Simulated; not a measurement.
# Se4Rh2Cd, PBE: a self-consistent calculation at fixed positions

Program: an electronic-structure code (development build), plane waves with its own PAW datasets. The cell is a known structure type with other elements put in, at an estimated volume. It was generated, and needn't be a real material.

## Input

Lengths are in Å, energies in eV and positions fractional. Keys for the starting density, mixing and convergence are left out.

```yaml
crystal:
  lattice:
    - [0.0, 5.7593, 0.0]
    - [5.7593, 0.0, 0.0]
    - [2.87965, 2.87965, -5.351429]
  atoms:
    - { symbol: Se, position: [0.405, 0.405, 0.73] }
    - { symbol: Se, position: [0.595, 0.135, 0.27] }
    - { symbol: Se, position: [0.865, 0.865, 0.73] }
    - { symbol: Se, position: [0.135, 0.595, 0.27] }
    - { symbol: Rh, position: [0.75, 0.25, 0.5], spin: 1, spin_axis: [0.42822, 0.42822, -0.79578] }
    - { symbol: Rh, position: [0.5, 0.5, 0.0], spin: -1, spin_axis: [0.42822, 0.42822, -0.79578] }
    - { symbol: Cd, position: [0.0, 0.0, 0.0] }
kpoints:
  mp_grid: { grid: [4, 4, 4], shift: [0.0, 0.0, 0.0] }
magnetization:
  noncollinear: true
  spin_orbit: false
scf:
  occupations: { method: fermi_dirac, width: 0.0134 }
hamiltonian:
  pseudopotentials: { kind: paw }
  xc: pbe
basis:
  ecutwfc: 420
```

## Result

- Free energy: -42937.4622 eV per cell, -6133.9232 eV per atom (its zero depends on the PAW datasets)
- Energy extrapolated to zero smearing: -42937.4597 eV per cell
- Valence electrons: 118
- k-points at the start of the run: 14
- Spin: spinor wavefunctions, with every site's spin moment under 0.01 μB

Electrons near each atom are the smooth valence density's integral over a sphere (radii in Å: Se 1.40, Rh 1.40, Cd 1.40). The spheres may overlap, only waves up to 11 Å⁻¹ are summed, and the values aren't ionic charges.

| Atom | Electrons |
|---|---|
| Se 1 | 15.13 |
| Se 2 | 15.13 |
| Se 3 | 15.13 |
| Se 4 | 15.13 |
| Rh 5 | 16.33 |
| Rh 6 | 16.40 |
| Cd 7 | 18.81 |

Long-wave Fourier components of the smooth valence density, as its integral over the cell times exp(-iG·r), in electrons:

| h k l | d, Å | Re | Im |
|---|---|---|---|
| 0 0 1 | 5.351 | 10.3 | 0.00 |
| 0 1 0 | 5.072 | -1.74 | -14.2 |
| 0 1 1 | 5.072 | -1.74 | 14.2 |
| 1 0 0 | 5.072 | -1.74 | 14.2 |
| 1 0 1 | 5.072 | -1.74 | -14.2 |
| 1 1 1 | 4.072 | 16.5 | 0.00 |
| 1 -1 0 | 4.072 | 16.5 | 0.00 |
| 1 1 0 | 3.241 | 36.6 | 44.4 |
| 1 1 2 | 3.241 | 36.6 | -44.4 |
| 1 -1 1 | 3.241 | 36.6 | 44.4 |
| 1 -1 -1 | 3.241 | 36.6 | -44.4 |
| 0 1 2 | 3.033 | 7.35 | -10.7 |
| 0 1 -1 | 3.033 | 7.35 | 10.7 |
| 1 0 2 | 3.033 | 7.35 | 10.7 |

This state isn't known to be the ground state.
